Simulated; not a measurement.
# VCl4, PBE: a self-consistent calculation at fixed positions

Program: an electronic-structure code (development build), plane waves with its own PAW datasets. The system is an isolated atom, molecule or cluster in a periodic box.

## Input

Lengths are in Å, energies in eV and positions fractional. Keys for the starting density, mixing and convergence are left out.

```yaml
crystal:
  lattice:
    - [11.710377, 0.0, 0.0]
    - [0.0, 11.710377, 0.0]
    - [0.0, 0.0, 11.710377]
  atoms:
    - { symbol: V, position: [0.5, 0.5, 0.5], spin: 2 }
    - { symbol: Cl, position: [0.624649331, 0.624649331, 0.624649331] }
    - { symbol: Cl, position: [0.624649331, 0.375350669, 0.375350669] }
    - { symbol: Cl, position: [0.375350669, 0.624649331, 0.375350669] }
    - { symbol: Cl, position: [0.375350669, 0.375350669, 0.624649331] }
kpoints:
  mp_grid: { grid: [1, 1, 1], shift: [0.0, 0.0, 0.0] }
magnetization:
  spin_polarized: true
scf:
  occupations: { method: gaussian, width: 0.0841 }
hamiltonian:
  pseudopotentials: { kind: paw }
  xc: pbe
basis:
  ecutwfc: 420
```

## Result

- Free energy: -7233.1274 eV per cell, -1446.6255 eV per atom (its zero depends on the PAW datasets)
- Energy extrapolated to zero smearing: -7233.1037 eV per cell
- Valence electrons: 41
- k-points at the start of the run: 1
- Spin: collinear
- Total spin moment of the cell: about 1.0 μB

Electrons near each atom are the smooth valence density's integral over a sphere (radii in Å: V 1.40, Cl 1.28). The spheres may overlap, only waves up to 11 Å⁻¹ are summed, and the values aren't ionic charges. The spin moments are the program's own, from other spheres that don't overlap.

| Atom | Electrons | Spin moment, μB |
|---|---|---|
| V 1 | 11.44 | 1.37 |
| Cl 2 | 6.03 | -0.11 |
| Cl 3 | 6.03 | -0.11 |
| Cl 4 | 6.03 | -0.11 |
| Cl 5 | 6.03 | -0.11 |

Long-wave Fourier components of the smooth valence density, as its integral over the cell times exp(-iG·r), in electrons:

| h k l | d, Å | Re | Im |
|---|---|---|---|
| 0 0 1 | 11.710 | -31.3 | 0.00 |
| 0 1 0 | 11.710 | -31.3 | 0.00 |
| 1 0 0 | 11.710 | -31.3 | 0.00 |
| 0 1 1 | 8.280 | 24.6 | 0.00 |
| 0 1 -1 | 8.280 | 24.6 | 0.00 |
| 1 0 1 | 8.280 | 24.6 | 0.00 |
| 1 0 -1 | 8.280 | 24.6 | 0.00 |
| 1 1 0 | 8.280 | 24.6 | 0.00 |
| 1 -1 0 | 8.280 | 24.6 | 0.00 |
| 1 1 1 | 6.761 | -20.0 | -8.55 |
| 1 1 -1 | 6.761 | -20.0 | 8.55 |
| 1 -1 1 | 6.761 | -20.0 | 8.55 |
| 1 -1 -1 | 6.761 | -20.0 | -8.55 |
| 0 0 2 | 5.855 | 11.1 | 0.00 |

This state isn't known to be the ground state.
